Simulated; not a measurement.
# NbF6Zr, r2SCAN: a self-consistent calculation at fixed positions

Program: an electronic-structure code (development build), plane waves with its own PAW datasets. The cell is a slab in vacuum. It was generated, and needn't be a real material.

## Input

Lengths are in Å, energies in eV and positions fractional. Keys for the starting density, mixing and convergence are left out.

```yaml
crystal:
  lattice:
    - [5.825289, 0.0, 0.0]
    - [-0.18724, -5.912928, 0.0]
    - [0.0, 0.0, 19.32054255]
  atoms:
    - { symbol: Nb, position: [0.375393, 0.362183, 0.44510711] }
    - { symbol: F, position: [0.120863, 0.118476, 0.45091981] }
    - { symbol: F, position: [0.618313, 0.634588, 0.44722663] }
    - { symbol: F, position: [0.845697, 0.873028, 0.54976976] }
    - { symbol: F, position: [0.324513, 0.372198, 0.56005376] }
    - { symbol: F, position: [0.615579, 0.121965, 0.44321407] }
    - { symbol: F, position: [0.142068, 0.620883, 0.44619082] }
    - { symbol: Zr, position: [0.918389, 0.854229, 0.43994624] }
kpoints:
  mp_grid: { grid: [3, 3, 1], shift: [0.5, 0.5, 0.0] }
magnetization:
  spin_polarized: false
scf:
  occupations: { method: fermi_dirac }
  lower_state_search: "off"
hamiltonian:
  pseudopotentials: { kind: paw }
  xc: r2scan
efield:
  axis: 3
  dipole_correction: true
  amplitude: -0.05
basis:
  ecutwfc: 500
```

## Result

- Free energy: -13619.5338 eV per cell, -1702.4417 eV per atom (its zero depends on the PAW datasets)
- Energy extrapolated to zero smearing: -13619.3746 eV per cell
- Valence electrons: 67
- k-points at the start of the run: 5
- Spin: not polarised

Electrons near each atom are the smooth valence density's integral over a sphere (radii in Å: Nb 1.40, F 0.96, Zr 1.40). The spheres may overlap, only waves up to 11 Å⁻¹ are summed, and the values aren't ionic charges.

| Atom | Electrons |
|---|---|
| Nb 1 | 11.22 |
| F 2 | 6.82 |
| F 3 | 6.75 |
| F 4 | 6.61 |
| F 5 | 6.58 |
| F 6 | 6.73 |
| F 7 | 6.81 |
| Zr 8 | 10.14 |

Long-wave Fourier components of the smooth valence density, as its integral over the cell times exp(-iG·r), in electrons:

| h k l | d, Å | Re | Im |
|---|---|---|---|
| 0 0 1 | 19.320 | -62.2 | -12.7 |
| 0 0 2 | 9.660 | 49.1 | 22.8 |
| 0 0 3 | 6.440 | -30.7 | -28.6 |
| 0 1 0 | 5.913 | -0.59 | -0.20 |
| 1 0 0 | 5.822 | 0.57 | -4.01 |
| 0 1 1 | 5.654 | 0.96 | -0.06 |
| 0 1 -1 | 5.654 | 0.05 | 0.36 |
| 1 0 1 | 5.575 | -0.94 | 3.75 |
| 1 0 -1 | 5.575 | -0.15 | 3.65 |
| 0 1 2 | 5.043 | -0.96 | 0.24 |
| 0 1 -2 | 5.043 | 0.46 | -0.28 |
| 1 0 2 | 4.987 | 1.36 | -3.09 |
| 1 0 -2 | 4.987 | -0.32 | -2.60 |
| 0 0 4 | 4.830 | 10.6 | 29.8 |

This state isn't known to be the ground state.
